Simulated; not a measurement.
# Ca2O10RbTa3, PBE: a self-consistent calculation at fixed positions

Program: an electronic-structure code (development build), plane waves with its own PAW datasets. The cell is disordered. It was generated, and needn't be a real material.

## Input

Lengths are in Å, energies in eV and positions fractional. Keys for the starting density, mixing and convergence are left out.

```yaml
crystal:
  lattice:
    - [6.182689, -0.442741, 0.18846]
    - [-0.365142, 5.917067, 1.236005]
    - [0.17378, -0.754728, 6.459398]
  atoms:
    - { symbol: Ca, position: [0.166275, 0.65661, 0.318018] }
    - { symbol: Ca, position: [0.325063, 0.010138, 0.629305] }
    - { symbol: O, position: [0.840686, 0.813166, 0.073904] }
    - { symbol: O, position: [0.981171, 0.9366, 0.84235] }
    - { symbol: O, position: [0.717412, 0.562142, 0.568173] }
    - { symbol: O, position: [0.196344, 0.863432, 0.979587] }
    - { symbol: O, position: [0.788976, 0.738059, 0.757029] }
    - { symbol: O, position: [0.060634, 0.683863, 0.767649] }
    - { symbol: O, position: [0.01577, 0.380717, 0.600642] }
    - { symbol: O, position: [0.564057, 0.995329, 0.908394] }
    - { symbol: O, position: [0.651911, 0.276126, 0.627494] }
    - { symbol: O, position: [0.485142, 0.686211, 0.517877] }
    - { symbol: Rb, position: [0.87861, 0.311494, 0.007666] }
    - { symbol: Ta, position: [0.349323, 0.154776, 0.168535] }
    - { symbol: Ta, position: [0.404669, 0.577616, 0.879885] }
    - { symbol: Ta, position: [0.867823, 0.023457, 0.473578] }
kpoints:
  mp_grid: { grid: [3, 3, 3], shift: [0.0, 0.0, 0.0] }
magnetization:
  spin_polarized: false
scf:
  occupations: { method: fermi_dirac, width: 0.0931 }
  lower_state_search: "off"
hamiltonian:
  pseudopotentials: { kind: paw }
  xc: pbe
basis:
  ecutwfc: 420
```

## Result

- Free energy: -42340.5887 eV per cell, -2646.2868 eV per atom (its zero depends on the PAW datasets)
- Energy extrapolated to zero smearing: -42340.3913 eV per cell
- Valence electrons: 128
- k-points at the start of the run: 14
- Spin: not polarised

Electrons near each atom are the smooth valence density's integral over a sphere (radii in Å: Ca 1.40, O 0.95, Rb 1.40, Ta 1.40). The spheres may overlap, only waves up to 11 Å⁻¹ are summed, and the values aren't ionic charges.

| Atom | Electrons |
|---|---|
| Ca 1 | 8.53 |
| Ca 2 | 8.67 |
| O 3 | 5.34 |
| O 4 | 5.46 |
| O 5 | 5.35 |
| O 6 | 5.55 |
| O 7 | 5.47 |
| O 8 | 5.46 |
| O 9 | 5.41 |
| O 10 | 5.43 |
| O 11 | 5.43 |
| O 12 | 5.49 |
| Rb 13 | 7.56 |
| Ta 14 | 10.82 |
| Ta 15 | 10.67 |
| Ta 16 | 10.64 |

Long-wave Fourier components of the smooth valence density, as its integral over the cell times exp(-iG·r), in electrons:

| h k l | d, Å | Re | Im |
|---|---|---|---|
| 0 0 1 | 6.462 | 0.76 | 21.6 |
| 1 0 0 | 6.136 | 5.12 | -2.12 |
| 0 1 0 | 5.981 | 9.65 | 14.4 |
| 1 0 1 | 4.630 | -11.4 | -9.24 |
| 0 1 1 | 4.617 | -5.58 | -0.72 |
| 1 -1 0 | 4.592 | -2.29 | -5.51 |
| 1 0 -1 | 4.288 | 8.01 | -7.02 |
| 0 1 -1 | 4.192 | 13.5 | 6.41 |
| 1 1 0 | 4.029 | 6.23 | 3.72 |
| 1 -1 -1 | 3.773 | 0.13 | -5.13 |
| 1 -1 1 | 3.714 | 2.07 | -4.74 |
| 1 1 1 | 3.611 | 3.10 | 11.9 |
| 1 1 -1 | 3.254 | -7.52 | 3.48 |
| 0 0 2 | 3.231 | 10.9 | -5.07 |

This state isn't known to be the ground state.
